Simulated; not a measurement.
# Sr2Cl6, PBE: a self-consistent calculation at fixed positions

Program: an electronic-structure code (development build), plane waves with its own PAW datasets. The cell is a known structure type with other elements put in, then strained and with its atoms displaced. It was generated, and needn't be a real material.

## Input

Lengths are in Å, energies in eV and positions fractional. Keys for the starting density, mixing and convergence are left out.

```yaml
crystal:
  lattice:
    - [3.815514, 6.473154, 0.104556]
    - [-3.897627, 6.520562, 0.127365]
    - [-0.012944, 0.07599, 4.158841]
  atoms:
    - { symbol: Sr, position: [0.334446, 0.356234, 0.229608] }
    - { symbol: Sr, position: [0.673399, 0.628962, 0.76798] }
    - { symbol: Cl, position: [0.360388, 0.91834, 0.234196] }
    - { symbol: Cl, position: [0.077964, 0.305864, 0.755251] }
    - { symbol: Cl, position: [0.693124, 0.396242, 0.277327] }
    - { symbol: Cl, position: [0.632546, 0.087327, 0.721938] }
    - { symbol: Cl, position: [0.895507, 0.701164, 0.226782] }
    - { symbol: Cl, position: [0.309323, 0.584362, 0.682401] }
kpoints:
  mp_grid: { grid: [3, 3, 4], shift: [0.5, 0.0, 0.5] }
magnetization:
  spin_polarized: false
scf:
  occupations: { method: fermi_dirac }
  lower_state_search: "off"
hamiltonian:
  pseudopotentials: { kind: paw }
  xc: pbe
basis:
  ecutwfc: 420
```

## Result

- Free energy: -13577.5219 eV per cell, -1697.1902 eV per atom (its zero depends on the PAW datasets)
- Energy extrapolated to zero smearing: -13577.3486 eV per cell
- Valence electrons: 62
- k-points at the start of the run: 18
- Spin: not polarised

Electrons near each atom are the smooth valence density's integral over a sphere (radii in Å: Sr 1.40, Cl 1.28). The spheres may overlap, only waves up to 11 Å⁻¹ are summed, and the values aren't ionic charges.

| Atom | Electrons |
|---|---|
| Sr 1 | 8.12 |
| Sr 2 | 8.11 |
| Cl 3 | 6.07 |
| Cl 4 | 6.14 |
| Cl 5 | 6.24 |
| Cl 6 | 6.08 |
| Cl 7 | 6.14 |
| Cl 8 | 6.26 |

Long-wave Fourier components of the smooth valence density, as its integral over the cell times exp(-iG·r), in electrons:

| h k l | d, Å | Re | Im |
|---|---|---|---|
| 0 1 0 | 6.667 | -14.1 | -1.21 |
| 1 0 0 | 6.596 | -9.92 | 0.90 |
| 1 1 0 | 6.493 | -7.31 | -0.19 |
| 0 0 1 | 4.157 | -0.84 | -0.35 |
| 1 -1 0 | 3.856 | 3.10 | -0.83 |
| 1 2 0 | 3.795 | 2.00 | -0.45 |
| 2 1 0 | 3.755 | -0.69 | -1.40 |
| 0 1 1 | 3.565 | 0.32 | -0.20 |
| 1 1 1 | 3.560 | -0.51 | -1.58 |
| 1 0 1 | 3.538 | -2.56 | 0.97 |
| 1 0 -1 | 3.496 | 4.74 | -0.25 |
| 0 1 -1 | 3.491 | 1.16 | 1.22 |
| 1 1 -1 | 3.445 | -5.37 | -1.48 |
| 0 2 0 | 3.334 | -0.73 | 0.38 |

This state isn't known to be the ground state.
